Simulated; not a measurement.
# W2Li2O7Ni, PBE: a self-consistent calculation at fixed positions

Program: an electronic-structure code (development build), plane waves with its own PAW datasets. The cell is a crystal's, with a point defect. It was generated, and needn't be a real material.

## Input

Lengths are in Å, energies in eV and positions fractional. Keys for the starting density, mixing and convergence are left out.

```yaml
crystal:
  lattice:
    - [4.848699, 0.001945, -0.023585]
    - [-2.376703, 4.957358, 0.023309]
    - [0.123894, 2.155452, 5.328813]
  atoms:
    - { symbol: W, position: [0.258581, 0.524326, 0.67103] }
    - { symbol: W, position: [0.759261, 0.477653, 0.331973] }
    - { symbol: Li, position: [0.034838, 0.089293, 0.254717] }
    - { symbol: Li, position: [0.958407, 0.922897, 0.745759] }
    - { symbol: O, position: [0.968349, 0.221591, 0.930287] }
    - { symbol: O, position: [0.042845, 0.757949, 0.075457] }
    - { symbol: O, position: [0.51521, 0.762782, 0.808564] }
    - { symbol: O, position: [0.467766, 0.244971, 0.175972] }
    - { symbol: O, position: [0.559268, 0.728104, 0.324134] }
    - { symbol: O, position: [0.45854, 0.28882, 0.662907] }
    - { symbol: O, position: [0.934634, 0.261985, 0.475272] }
    - { symbol: Ni, position: [0.506634, 0.999995, 0.005269] }
kpoints:
  mp_grid: { grid: [4, 4, 4], shift: [0.0, 0.5, 0.0] }
magnetization:
  spin_polarized: false
scf:
  occupations: { method: fermi_dirac }
  lower_state_search: "off"
hamiltonian:
  pseudopotentials: { kind: paw }
  xc: pbe
basis:
  ecutwfc: 420
```

## Result

- Free energy: -30992.7326 eV per cell, -2582.7277 eV per atom (its zero depends on the PAW datasets)
- Energy extrapolated to zero smearing: -30992.6264 eV per cell
- Valence electrons: 94
- k-points at the start of the run: 32
- Spin: not polarised

Electrons near each atom are the smooth valence density's integral over a sphere (radii in Å: W 1.40, Li 1.40, O 0.95, Ni 1.38). The spheres may overlap, only waves up to 11 Å⁻¹ are summed, and the values aren't ionic charges.

| Atom | Electrons |
|---|---|
| W 1 | 13.37 |
| W 2 | 13.86 |
| Li 3 | 3.80 |
| Li 4 | 3.48 |
| O 5 | 5.81 |
| O 6 | 5.86 |
| O 7 | 5.79 |
| O 8 | 5.70 |
| O 9 | 5.76 |
| O 10 | 5.78 |
| O 11 | 5.89 |
| Ni 12 | 17.91 |

Long-wave Fourier components of the smooth valence density, as its integral over the cell times exp(-iG·r), in electrons:

| h k l | d, Å | Re | Im |
|---|---|---|---|
| 0 0 1 | 5.324 | 9.02 | -1.51 |
| 0 1 0 | 4.592 | -1.02 | -5.20 |
| 0 1 1 | 4.392 | 25.9 | 4.52 |
| 1 0 0 | 4.294 | -16.3 | 2.43 |
| 1 -1 0 | 4.281 | -11.6 | 5.85 |
| 1 0 1 | 3.702 | 4.79 | -3.66 |
| 1 -1 -1 | 3.638 | 4.75 | -4.82 |
| 1 -1 1 | 3.099 | -29.6 | -2.06 |
| 1 0 -1 | 3.071 | -21.9 | -0.70 |
| 0 1 -1 | 2.968 | 23.3 | 4.50 |
| 0 1 2 | 2.808 | 14.1 | -5.45 |
| 1 1 1 | 2.706 | -23.0 | 6.57 |
| 1 -2 -1 | 2.674 | -26.5 | 3.08 |
| 0 0 2 | 2.662 | 1.73 | -0.51 |

This state isn't known to be the ground state.
